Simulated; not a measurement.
# O6Pb2SeCo, PBE +U: a self-consistent calculation at fixed positions

Program: an electronic-structure code (development build), plane waves with its own PAW datasets. The cell is a known structure type with other elements put in, at an estimated volume. It was generated, and needn't be a real material.

## Input

Lengths are in Å, energies in eV and positions fractional. Keys for the starting density, mixing and convergence are left out.

```yaml
crystal:
  lattice:
    - [0.0, 3.855181, 3.855181]
    - [3.855181, 0.0, 3.855181]
    - [3.855181, 3.855181, 0.0]
  symmetry: { detect: false, time_reversal: true }
  atoms:
    - { symbol: O, position: [0.7393, 0.2607, 0.2607] }
    - { symbol: O, position: [0.2607, 0.7393, 0.2607] }
    - { symbol: O, position: [0.2607, 0.7393, 0.7393] }
    - { symbol: O, position: [0.7393, 0.2607, 0.7393] }
    - { symbol: O, position: [0.2607, 0.2607, 0.7393] }
    - { symbol: O, position: [0.7393, 0.7393, 0.2607] }
    - { symbol: Pb, position: [0.25, 0.25, 0.25] }
    - { symbol: Pb, position: [0.75, 0.75, 0.75] }
    - { symbol: Se, position: [0.5, 0.5, 0.5] }
    - { symbol: Co, position: [0.0, 0.0, 0.0], spin: 3.0 }
kpoints:
  mp_grid: { grid: [4, 4, 4], shift: [0.0, 0.0, 0.0] }
magnetization:
  spin_polarized: true
scf:
  occupations: { method: tetrahedron }
  lower_state_search: "off"
hamiltonian:
  pseudopotentials: { kind: paw }
  xc: pbe
  hubbard:
    projectors: all-electron-ortho-atomic
    sites:
      - { l: p, u_eff: 0.0, site: 0 }
      - { l: p, u_eff: 0.0, site: 1 }
      - { l: p, u_eff: 0.0, site: 2 }
      - { l: p, u_eff: 0.0, site: 3 }
      - { l: p, u_eff: 0.0, site: 4 }
      - { l: p, u_eff: 0.0, site: 5 }
      - { l: d, u_eff: 5.54, site: 9 }
    v: [{ species: [Co, O], l: [d, p], v: 0.96, r_cut: 2.412 }]
total_charge: -1
basis:
  ecutwfc: 420
```

## Result

- Free energy: -37790.2610 eV per cell, -3779.0261 eV per atom (its zero depends on the PAW datasets)
- Valence electrons: 98
- k-points at the start of the run: 36
- Spin: collinear
- Total spin moment of the cell: about 2.2 μB

Electrons near each atom are the smooth valence density's integral over a sphere (radii in Å: O 0.95, Pb 1.40, Se 1.40, Co 1.39). The spheres may overlap, only waves up to 11 Å⁻¹ are summed, and the values aren't ionic charges. The spin moments are the program's own, from other spheres that don't overlap.

| Atom | Electrons | Spin moment, μB |
|---|---|---|
| O 1 | 5.78 | -0.04 |
| O 2 | 5.78 | -0.04 |
| O 3 | 5.78 | -0.04 |
| O 4 | 5.78 | -0.04 |
| O 5 | 5.78 | -0.04 |
| O 6 | 5.78 | -0.04 |
| Pb 7 | 11.84 | 0.00 |
| Pb 8 | 11.84 | 0.00 |
| Se 9 | 17.12 | -0.08 |
| Co 10 | 17.06 | 2.35 |

Long-wave Fourier components of the smooth valence density, as its integral over the cell times exp(-iG·r), in electrons:

| h k l | d, Å | Re | Im |
|---|---|---|---|
| 0 0 1 | 4.452 | -0.51 | 0.00 |
| 0 1 0 | 4.452 | -0.51 | 0.00 |
| 1 0 0 | 4.452 | -0.51 | 0.00 |
| 1 1 1 | 4.452 | -0.49 | 0.00 |
| 0 1 1 | 3.855 | 17.8 | 0.00 |
| 1 0 1 | 3.855 | 17.8 | 0.00 |
| 1 1 0 | 3.855 | 17.8 | 0.00 |
| 0 1 -1 | 2.726 | 26.9 | 0.00 |
| 1 0 -1 | 2.726 | 26.9 | 0.00 |
| 1 1 2 | 2.726 | 27.0 | 0.00 |
| 1 2 1 | 2.726 | 27.0 | 0.00 |
| 1 -1 0 | 2.726 | 26.9 | 0.00 |
| 2 1 1 | 2.726 | 27.0 | 0.00 |
| 1 1 -1 | 2.325 | 2.34 | 0.00 |

This state isn't known to be the ground state.
